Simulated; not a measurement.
# Pt7Sb4Sm3, PBE: a self-consistent calculation at fixed positions

Program: an electronic-structure code (development build), plane waves with its own PAW datasets. The cell matches entry 1532205 of the Crystallography Open Database, at 0.976 times its volume per atom.

## Input

Lengths are in Å, energies in eV and positions fractional. Keys for the starting density, mixing and convergence are left out.

```yaml
crystal:
  lattice:
    - [0.0, 4.236462, 0.0]
    - [8.13121, -2.118231, 0.0]
    - [-1.723767, 2.118231, -7.980658]
  atoms:
    - { symbol: Pt, position: [0.01438, 0.70719, 0.67843] }
    - { symbol: Pt, position: [0.98562, 0.29281, 0.32157] }
    - { symbol: Sb, position: [0.17082, 0.31664, 0.975] }
    - { symbol: Sb, position: [0.82918, 0.68336, 0.025] }
    - { symbol: Pt, position: [0.37646, 0.59916, 0.84624] }
    - { symbol: Pt, position: [0.62354, 0.40084, 0.15376] }
    - { symbol: Sm, position: [0.17458, 0.66246, 0.3133] }
    - { symbol: Sm, position: [0.82542, 0.33754, 0.6867] }
    - { symbol: Pt, position: [0.5, 0.5, 0.5] }
    - { symbol: Sm, position: [0.5, 0.0, 0.0] }
    - { symbol: Sb, position: [0.36204, 0.13328, 0.4092] }
    - { symbol: Sb, position: [0.63796, 0.86672, 0.5908] }
    - { symbol: Pt, position: [0.16957, 0.06637, 0.72723] }
    - { symbol: Pt, position: [0.83043, 0.93363, 0.27277] }
kpoints:
  mp_grid: { grid: [5, 3, 3], shift: [0.0, 0.5, 0.0] }
magnetization:
  spin_polarized: false
scf:
  occupations: { method: fermi_dirac }
  lower_state_search: "off"
hamiltonian:
  pseudopotentials: { kind: paw }
  xc: pbe
basis:
  ecutwfc: 420
```

## Result

- Free energy: -138330.6134 eV per cell, -9880.7581 eV per atom (its zero depends on the PAW datasets)
- Energy extrapolated to zero smearing: -138329.3805 eV per cell
- Valence electrons: 234
- k-points at the start of the run: 23
- Spin: not polarised

Electrons near each atom are the smooth valence density's integral over a sphere (radii in Å: Pt 1.40, Sb 1.40, Sm 1.40). The spheres may overlap, only waves up to 11 Å⁻¹ are summed, and the values aren't ionic charges.

| Atom | Electrons |
|---|---|
| Pt 1 | 17.14 |
| Pt 2 | 17.14 |
| Sb 3 | 13.43 |
| Sb 4 | 13.43 |
| Pt 5 | 17.22 |
| Pt 6 | 17.22 |
| Sm 7 | 13.80 |
| Sm 8 | 13.80 |
| Pt 9 | 17.01 |
| Sm 10 | 13.68 |
| Sb 11 | 13.30 |
| Sb 12 | 13.30 |
| Pt 13 | 17.15 |
| Pt 14 | 17.15 |

Long-wave Fourier components of the smooth valence density, as its integral over the cell times exp(-iG·r), in electrons:

| h k l | d, Å | Re | Im |
|---|---|---|---|
| 0 0 1 | 7.981 | -9.75 | 0.00 |
| 0 1 0 | 7.948 | -15.6 | 0.00 |
| 0 1 -1 | 6.340 | 10.3 | 0.00 |
| 0 1 1 | 5.117 | -20.0 | 0.00 |
| 1 0 0 | 4.018 | 2.61 | 0.00 |
| 1 -1 1 | 4.018 | 2.61 | 0.00 |
| 0 0 2 | 3.990 | -13.4 | 0.00 |
| 0 2 0 | 3.974 | 1.32 | 0.00 |
| 1 0 1 | 3.914 | 13.2 | 0.00 |
| 1 -1 0 | 3.914 | 13.2 | 0.00 |
| 0 1 -2 | 3.913 | -18.1 | 0.00 |
| 0 2 -1 | 3.901 | -19.4 | 0.00 |
| 1 0 -1 | 3.333 | -18.5 | 0.00 |
| 1 -1 2 | 3.333 | -18.5 | 0.00 |

This state isn't known to be the ground state.
